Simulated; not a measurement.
# Sr2MnBrO2, RPBE +U: a self-consistent calculation at fixed positions

Program: an electronic-structure code (development build), plane waves with its own PAW datasets. The cell is a known structure type with other elements put in, at an estimated volume. It was generated, and needn't be a real material.

## Input

Lengths are in Å, energies in eV and positions fractional. Keys for the starting density, mixing and convergence are left out.

```yaml
crystal:
  lattice:
    - [2.014722, 3.489597, 0.0]
    - [-2.014722, 3.489597, 0.0]
    - [-2.014722, 1.163196, 9.517669]
  atoms:
    - { symbol: Sr, position: [0.7467, 0.5066, 0.2401] }
    - { symbol: Sr, position: [0.2533, 0.4934, 0.7599] }
    - { symbol: Mn, position: [0.5, 0.0, 0.5] }
    - { symbol: Br, position: [0.0, 0.0, 0.0] }
    - { symbol: O, position: [0.436, 0.128, 0.308] }
    - { symbol: O, position: [0.564, 0.872, 0.692] }
kpoints:
  mp_grid: { grid: [5, 5, 2], shift: [0.0, 0.0, 0.5] }
magnetization:
  spin_polarized: true
scf:
  occupations: { method: fermi_dirac }
hamiltonian:
  pseudopotentials: { kind: paw }
  xc: rpbe
  hubbard:
    projectors: all-electron-ortho-atomic
    sites: [{ species: Mn, l: d, u_eff: 6.95 }]
    double_counting: amf
basis:
  ecutwfc: 420
```

## Result

- Free energy: -14945.5411 eV per cell, -2490.9235 eV per atom (its zero depends on the PAW datasets)
- Energy extrapolated to zero smearing: -14945.5411 eV per cell
- Valence electrons: 54
- k-points at the start of the run: 15
- Spin: collinear
- Total spin moment of the cell: about 0.0 μB

Electrons near each atom are the smooth valence density's integral over a sphere (radii in Å: Sr 1.40, Mn 1.40, Br 1.40, O 0.95). The spheres may overlap, only waves up to 11 Å⁻¹ are summed, and the values aren't ionic charges. The spin moments are the program's own, from other spheres that don't overlap.

| Atom | Electrons | Spin moment, μB |
|---|---|---|
| Sr 1 | 8.13 | 0.00 |
| Sr 2 | 8.13 | 0.00 |
| Mn 3 | 14.85 | -0.03 |
| Br 4 | 6.17 | 0.00 |
| O 5 | 5.74 | -0.01 |
| O 6 | 5.74 | -0.01 |

Eigenvalues of the Hubbard occupation matrices (spin up; spin down):

- Mn 3 3d: 0.04 0.04 0.67 0.99 0.99; 0.04 0.04 0.68 1.00 1.00

Long-wave Fourier components of the smooth valence density, as its integral over the cell times exp(-iG·r), in electrons:

| h k l | d, Å | Re | Im |
|---|---|---|---|
| 0 0 1 | 9.518 | -11.0 | 0.00 |
| 0 0 2 | 4.759 | -4.32 | 0.00 |
| 1 0 0 | 3.464 | -16.9 | 0.00 |
| 0 1 1 | 3.464 | -16.9 | 0.00 |
| 1 1 0 | 3.464 | -16.9 | 0.00 |
| 1 0 -1 | 3.390 | 10.7 | 0.00 |
| 0 1 0 | 3.390 | 10.7 | 0.00 |
| 1 1 1 | 3.390 | 10.7 | 0.00 |
| 0 0 3 | 3.173 | -1.02 | 0.00 |
| 0 1 2 | 3.135 | 23.1 | 0.00 |
| 1 0 1 | 3.135 | 23.1 | 0.00 |
| 1 1 -1 | 3.135 | 23.1 | 0.00 |
| 1 0 -2 | 2.978 | -4.41 | 0.00 |
| 0 1 -1 | 2.978 | -4.41 | 0.00 |

This state isn't known to be the ground state.
